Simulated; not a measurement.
# Eu2Au4, r2SCAN: a self-consistent calculation at fixed positions

Program: an electronic-structure code (development build), plane waves with its own PAW datasets. The cell is a known structure type with other elements put in, at an estimated volume. It was generated, and needn't be a real material.

## Input

Lengths are in Å, energies in eV and positions fractional. Keys for the starting density, mixing and convergence are left out.

```yaml
crystal:
  lattice:
    - [0.0, 3.80979056, 0.0]
    - [7.61958113, 0.0, 0.0]
    - [1.90489478, 1.90489478, -4.61809952]
  atoms:
    - { symbol: Eu, position: [0.0, 0.0, 0.0] }
    - { symbol: Eu, position: [0.0, 0.5, 0.0] }
    - { symbol: Au, position: [0.333, 0.1665, 0.334] }
    - { symbol: Au, position: [0.333, 0.6665, 0.334] }
    - { symbol: Au, position: [0.667, 0.3335, 0.666] }
    - { symbol: Au, position: [0.667, 0.8335, 0.666] }
kpoints:
  mp_grid: { grid: [5, 3, 4], shift: [0.5, 0.0, 0.0] }
magnetization:
  spin_polarized: true
scf:
  occupations: { method: fermi_dirac }
hamiltonian:
  pseudopotentials: { kind: paw }
  xc: r2scan
basis:
  ecutwfc: 500
```

## Result

- Free energy: -70218.9159 eV per cell, -11703.1527 eV per atom (its zero depends on the PAW datasets)
- Energy extrapolated to zero smearing: -70218.8136 eV per cell
- Valence electrons: 110
- k-points at the start of the run: 31 (the crystal's symmetry wasn't imposed)
- Spin: collinear
- Total spin moment of the cell: about -14.0 μB

Electrons near each atom are the smooth valence density's integral over a sphere (radii in Å: Eu 1.40, Au 1.40). The spheres may overlap, only waves up to 11 Å⁻¹ are summed, and the values aren't ionic charges. The spin moments are the program's own, from other spheres that don't overlap.

| Atom | Electrons | Spin moment, μB |
|---|---|---|
| Eu 1 | 14.86 | -6.72 |
| Eu 2 | 14.86 | -6.72 |
| Au 3 | 17.88 | 0.00 |
| Au 4 | 17.88 | 0.00 |
| Au 5 | 17.88 | 0.00 |
| Au 6 | 17.88 | 0.00 |

Long-wave Fourier components of the smooth valence density, as the integral over the cell of the density times exp(-iG·r), in electrons:

| h k l | d, Å | Re | Im |
|---|---|---|---|
| 0 0 1 | 4.618 | -5.09 | 0.00 |
| 0 2 0 | 3.522 | -4.56 | 0.00 |
| 1 0 0 | 3.522 | -4.57 | 0.00 |
| 0 2 1 | 3.522 | -4.56 | 0.00 |
| 1 0 1 | 3.522 | -4.57 | 0.00 |
| 1 -2 0 | 2.694 | 59.9 | 0.00 |
| 1 2 1 | 2.694 | 59.9 | 0.00 |
| 0 2 -1 | 2.395 | 52.2 | 0.00 |
| 1 0 -1 | 2.395 | 52.3 | 0.00 |
| 0 2 2 | 2.395 | 52.3 | 0.00 |
| 1 0 2 | 2.395 | 52.3 | 0.00 |
| 1 2 0 | 2.327 | -2.83 | 0.00 |
| 1 -2 1 | 2.327 | -2.84 | 0.00 |
| 1 -2 -1 | 2.327 | -2.84 | 0.00 |

This state isn't known to be the ground state.
